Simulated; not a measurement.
# O5Li5Bi, BLYP: a self-consistent calculation at fixed positions

Program: an electronic-structure code (development build), plane waves with its own PAW datasets. The cell is strained, with displaced atoms. It was generated, and needn't be a real material.

## Input

Lengths are in Å, energies in eV and positions fractional. Keys for the starting density, mixing and convergence are left out.

```yaml
crystal:
  lattice:
    - [-0.009587, 4.100983, 0.009364]
    - [4.910476, -2.062006, -0.009573]
    - [1.957274, -0.017225, -5.553253]
  atoms:
    - { symbol: O, position: [0.498728, 0.999091, 0.927407] }
    - { symbol: O, position: [0.802301, 0.660836, 0.31283] }
    - { symbol: Li, position: [0.274272, 0.545636, 0.350754] }
    - { symbol: Bi, position: [0.982522, 0.995715, 0.006946] }
    - { symbol: Li, position: [0.725424, 0.450215, 0.646839] }
    - { symbol: O, position: [0.176606, 0.314313, 0.651413] }
    - { symbol: Li, position: [0.982141, 0.972375, 0.473194] }
    - { symbol: Li, position: [0.649065, 0.332442, 0.165106] }
    - { symbol: O, position: [0.839672, 0.702593, 0.815] }
    - { symbol: O, position: [0.158321, 0.296411, 0.167797] }
    - { symbol: Li, position: [0.28388, 0.599343, 0.871451] }
kpoints:
  mp_grid: { grid: [5, 4, 3], shift: [0.0, 0.5, 0.0] }
magnetization:
  spin_polarized: false
scf:
  occupations: { method: fermi_dirac }
  lower_state_search: "off"
hamiltonian:
  pseudopotentials: { kind: paw }
  xc: blyp
basis:
  ecutwfc: 420
```

## Result

- Free energy: -16302.2022 eV per cell, -1482.0184 eV per atom (its zero depends on the PAW datasets)
- Energy extrapolated to zero smearing: -16302.2022 eV per cell
- Valence electrons: 60
- k-points at the start of the run: 30
- Spin: not polarised

Electrons near each atom are the smooth valence density's integral over a sphere (radii in Å: O 0.95, Li 1.40, Bi 1.40). The spheres may overlap, only waves up to 11 Å⁻¹ are summed, and the values aren't ionic charges.

| Atom | Electrons |
|---|---|
| O 1 | 5.73 |
| O 2 | 5.76 |
| Li 3 | 4.02 |
| Bi 4 | 13.38 |
| Li 5 | 3.81 |
| O 6 | 5.68 |
| Li 7 | 3.37 |
| Li 8 | 3.25 |
| O 9 | 5.72 |
| O 10 | 5.79 |
| Li 11 | 3.59 |

Long-wave Fourier components of the smooth valence density, as the integral over the cell of the density times exp(-iG·r), in electrons:

| h k l | d, Å | Re | Im |
|---|---|---|---|
| 0 0 1 | 5.551 | 14.1 | 1.07 |
| 0 1 0 | 4.625 | 2.72 | -0.39 |
| 0 1 1 | 4.334 | 12.3 | 2.60 |
| 1 -1 0 | 3.753 | 17.5 | 0.61 |
| 1 0 0 | 3.745 | 13.6 | 1.15 |
| 1 -1 -1 | 3.332 | 0.93 | 3.72 |
| 1 0 1 | 3.312 | 2.25 | -1.27 |
| 0 1 -1 | 3.084 | 13.9 | -1.34 |
| 1 0 -1 | 2.932 | 1.37 | 2.09 |
| 1 -1 1 | 2.926 | 1.24 | -1.96 |
| 0 1 2 | 2.833 | 0.07 | 1.92 |
| 0 0 2 | 2.776 | -0.21 | 1.87 |
| 1 -2 -1 | 2.522 | 2.87 | 2.25 |
| 1 1 1 | 2.508 | 1.65 | -1.11 |

This state isn't known to be the ground state.
